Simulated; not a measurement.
# H4B4F12Li8Ta4, PBE: a self-consistent calculation at fixed positions

Program: an electronic-structure code (development build), plane waves with its own PAW datasets. The cell is a stack of two films. It was generated, and needn't be a real material.

## Input

Lengths are in Å, energies in eV and positions fractional. Keys for the starting density, mixing and convergence are left out.

```yaml
crystal:
  lattice:
    - [5.177104, -0.021811, 0.015727]
    - [-2.60941, 4.929678, -0.019407]
    - [0.055316, -0.042454, 18.115592]
  atoms:
    - { symbol: H, position: [0.015739, 0.518936, 0.064895] }
    - { symbol: H, position: [0.355419, 0.3022, 0.232766] }
    - { symbol: H, position: [0.674504, 0.899916, 0.145602] }
    - { symbol: H, position: [0.062044, 0.682303, 0.325655] }
    - { symbol: B, position: [0.32242, 0.21706, 0.097746] }
    - { symbol: B, position: [0.698579, 0.979646, 0.271334] }
    - { symbol: B, position: [0.653634, 0.841556, 0.014966] }
    - { symbol: B, position: [0.010111, 0.59591, 0.189726] }
    - { symbol: F, position: [0.47068, 0.168114, 0.156615] }
    - { symbol: F, position: [0.863772, 0.926876, 0.325] }
    - { symbol: F, position: [0.506038, 0.271943, 0.051772] }
    - { symbol: F, position: [0.876824, 0.035053, 0.219161] }
    - { symbol: F, position: [0.054114, 0.227834, 0.098211] }
    - { symbol: F, position: [0.388962, 0.995449, 0.278121] }
    - { symbol: F, position: [0.889048, 0.665144, 0.138964] }
    - { symbol: F, position: [0.314923, 0.467366, 0.315226] }
    - { symbol: F, position: [0.451583, 0.732048, 0.070638] }
    - { symbol: F, position: [0.834083, 0.535525, 0.241883] }
    - { symbol: F, position: [0.951923, 0.847589, 0.015359] }
    - { symbol: F, position: [0.339662, 0.629076, 0.192231] }
    - { symbol: Li, position: [0.995995, 0.291056, 0.630141] }
    - { symbol: Li, position: [0.680767, 0.134744, 0.941675] }
    - { symbol: Li, position: [0.509447, 0.802086, 0.622743] }
    - { symbol: Li, position: [0.691383, 0.657352, 0.934215] }
    - { symbol: Li, position: [0.026977, 0.781166, 0.618009] }
    - { symbol: Li, position: [0.151453, 0.107717, 0.930458] }
    - { symbol: Ta, position: [0.19263, 0.622382, 0.50675] }
    - { symbol: Ta, position: [0.536115, 0.308189, 0.81805] }
    - { symbol: Ta, position: [0.157552, 0.593721, 0.732173] }
    - { symbol: Ta, position: [0.491307, 0.267395, 0.426429] }
    - { symbol: Li, position: [0.833058, 0.949852, 0.470476] }
    - { symbol: Li, position: [0.866149, 0.967603, 0.769282] }
kpoints:
  mp_grid: { grid: [4, 4, 1], shift: [0.5, 0.5, 0.5] }
magnetization:
  spin_polarized: false
scf:
  occupations: { method: fermi_dirac, width: 0.012 }
  lower_state_search: "off"
hamiltonian:
  pseudopotentials: { kind: paw }
  xc: pbe
basis:
  ecutwfc: 420
```

## Result

- Free energy: -51722.3349 eV per cell, -1616.3230 eV per atom (its zero depends on the PAW datasets)
- Energy extrapolated to zero smearing: -51722.3300 eV per cell
- Valence electrons: 176
- k-points at the start of the run: 8
- Spin: not polarised

Electrons near each atom are the smooth valence density's integral over a sphere (radii in Å: H 0.66, B 1.15, F 0.96, Li 1.40, Ta 1.40). The spheres may overlap, only waves up to 11 Å⁻¹ are summed, and the values aren't ionic charges.

| Atom | Electrons |
|---|---|
| H 1 | 0.53 |
| H 2 | 0.41 |
| H 3 | 0.48 |
| H 4 | 0.45 |
| B 5 | 6.16 |
| B 6 | 4.97 |
| B 7 | 3.96 |
| B 8 | 5.92 |
| F 9 | 6.81 |
| F 10 | 6.78 |
| F 11 | 6.98 |
| F 12 | 6.92 |
| F 13 | 6.78 |
| F 14 | 6.64 |
| F 15 | 6.92 |
| F 16 | 6.56 |
| F 17 | 6.79 |
| F 18 | 6.93 |
| F 19 | 6.76 |
| F 20 | 6.68 |
| Li 21 | 2.86 |
| Li 22 | 2.93 |
| Li 23 | 2.86 |
| Li 24 | 3.26 |
| Li 25 | 2.90 |
| Li 26 | 2.75 |
| Ta 27 | 10.77 |
| Ta 28 | 10.77 |
| Ta 29 | 10.85 |
| Ta 30 | 10.57 |
| Li 31 | 2.54 |
| Li 32 | 2.57 |

Long-wave Fourier components of the smooth valence density, as its integral over the cell times exp(-iG·r), in electrons:

| h k l | d, Å | Re | Im |
|---|---|---|---|
| 0 0 1 | 18.115 | 16.9 | -40.0 |
| 0 0 2 | 9.058 | -15.0 | -15.7 |
| 0 0 3 | 6.038 | -10.8 | -13.9 |
| 0 1 0 | 4.919 | -7.47 | 2.79 |
| 0 1 -1 | 4.752 | 7.09 | 5.32 |
| 0 1 1 | 4.741 | 8.66 | -14.5 |
| 1 -1 0 | 4.597 | 0.39 | -5.96 |
| 1 0 0 | 4.565 | -6.05 | -7.60 |
| 0 0 4 | 4.529 | 16.9 | -8.85 |
| 1 -1 1 | 4.464 | 14.1 | -18.7 |
| 1 -1 -1 | 4.448 | 13.6 | 1.90 |
| 1 0 1 | 4.430 | 0.04 | 16.5 |
| 1 0 -1 | 4.424 | -8.55 | 8.76 |
| 0 1 -2 | 4.331 | -9.60 | -4.75 |

This state isn't known to be the ground state.
